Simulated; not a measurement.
# Si4Ce2Ag4, PBE: a self-consistent calculation at fixed positions

Program: an electronic-structure code (development build), plane waves with its own PAW datasets. The cell matches entry 1509775 of the Crystallography Open Database, at 0.981 times its volume per atom.

## Input

Lengths are in Å, energies in eV and positions fractional. Keys for the starting density, mixing and convergence are left out.

```yaml
crystal:
  lattice:
    - [0.0, 4.21968391, 0.0]
    - [2.10984196, -2.10984196, 5.28578253]
    - [-4.21968391, 0.0, 10.57156507]
  atoms:
    - { symbol: Si, position: [0.189, 0.378, 0.189] }
    - { symbol: Si, position: [0.689, 0.378, 0.689] }
    - { symbol: Si, position: [0.311, 0.622, 0.311] }
    - { symbol: Si, position: [0.811, 0.622, 0.811] }
    - { symbol: Ce, position: [0.0, 0.0, 0.0], spin: 1.0 }
    - { symbol: Ce, position: [0.5, 0.0, 0.5], spin: -1.0 }
    - { symbol: Ag, position: [0.125, 0.25, 0.625] }
    - { symbol: Ag, position: [0.625, 0.25, 0.125] }
    - { symbol: Ag, position: [0.375, 0.75, 0.875] }
    - { symbol: Ag, position: [0.875, 0.75, 0.375] }
kpoints:
  mp_grid: { grid: [5, 5, 3], shift: [0.0, 0.5, 0.5] }
magnetization:
  spin_polarized: true
scf:
  occupations: { method: fermi_dirac }
hamiltonian:
  pseudopotentials: { kind: paw }
  xc: pbe
basis:
  ecutwfc: 420
```

## Result

- Free energy: -46060.2427 eV per cell, -4606.0243 eV per atom (its zero depends on the PAW datasets)
- Energy extrapolated to zero smearing: -46060.0321 eV per cell
- Valence electrons: 116
- k-points at the start of the run: 24
- Spin: collinear
- Total spin moment of the cell: about 0.0 μB

Electrons near each atom are the smooth valence density's integral over a sphere (radii in Å: Si 1.40, Ce 1.40, Ag 1.40). The spheres may overlap, only waves up to 11 Å⁻¹ are summed, and the values aren't ionic charges. The spin moments are the program's own, from other spheres that don't overlap.

| Atom | Electrons | Spin moment, μB |
|---|---|---|
| Si 1 | 3.50 | 0.00 |
| Si 2 | 3.50 | 0.00 |
| Si 3 | 3.50 | 0.00 |
| Si 4 | 3.50 | 0.00 |
| Ce 5 | 9.29 | 0.74 |
| Ce 6 | 9.29 | -0.74 |
| Ag 7 | 18.37 | 0.00 |
| Ag 8 | 18.37 | 0.00 |
| Ag 9 | 18.37 | 0.00 |
| Ag 10 | 18.37 | 0.00 |

Long-wave Fourier components of the smooth valence density, as its integral over the cell times exp(-iG·r), in electrons:

| h k l | d, Å | Re | Im |
|---|---|---|---|
| 0 1 2 | 5.286 | -48.2 | 0.00 |
| 0 0 2 | 3.919 | 7.61 | 0.00 |
| 0 1 0 | 3.919 | 7.61 | 0.00 |
| 1 0 1 | 3.919 | 7.62 | 0.00 |
| 1 -1 -1 | 3.919 | 7.62 | 0.00 |
| 1 0 -1 | 2.984 | -37.2 | 0.00 |
| 1 -1 1 | 2.984 | -37.2 | 0.00 |
| 0 1 4 | 2.705 | 9.49 | 0.00 |
| 0 2 2 | 2.705 | 9.49 | 0.00 |
| 1 1 3 | 2.705 | 9.49 | 0.00 |
| 1 -2 -3 | 2.705 | 9.49 | 0.00 |
| 0 2 4 | 2.643 | 49.6 | 0.00 |
| 1 -1 -3 | 2.598 | 51.7 | 0.00 |
| 1 0 3 | 2.598 | 51.7 | 0.00 |

This state isn't known to be the ground state. An open f shell has many self-consistent states, and a run often ends in a higher one.
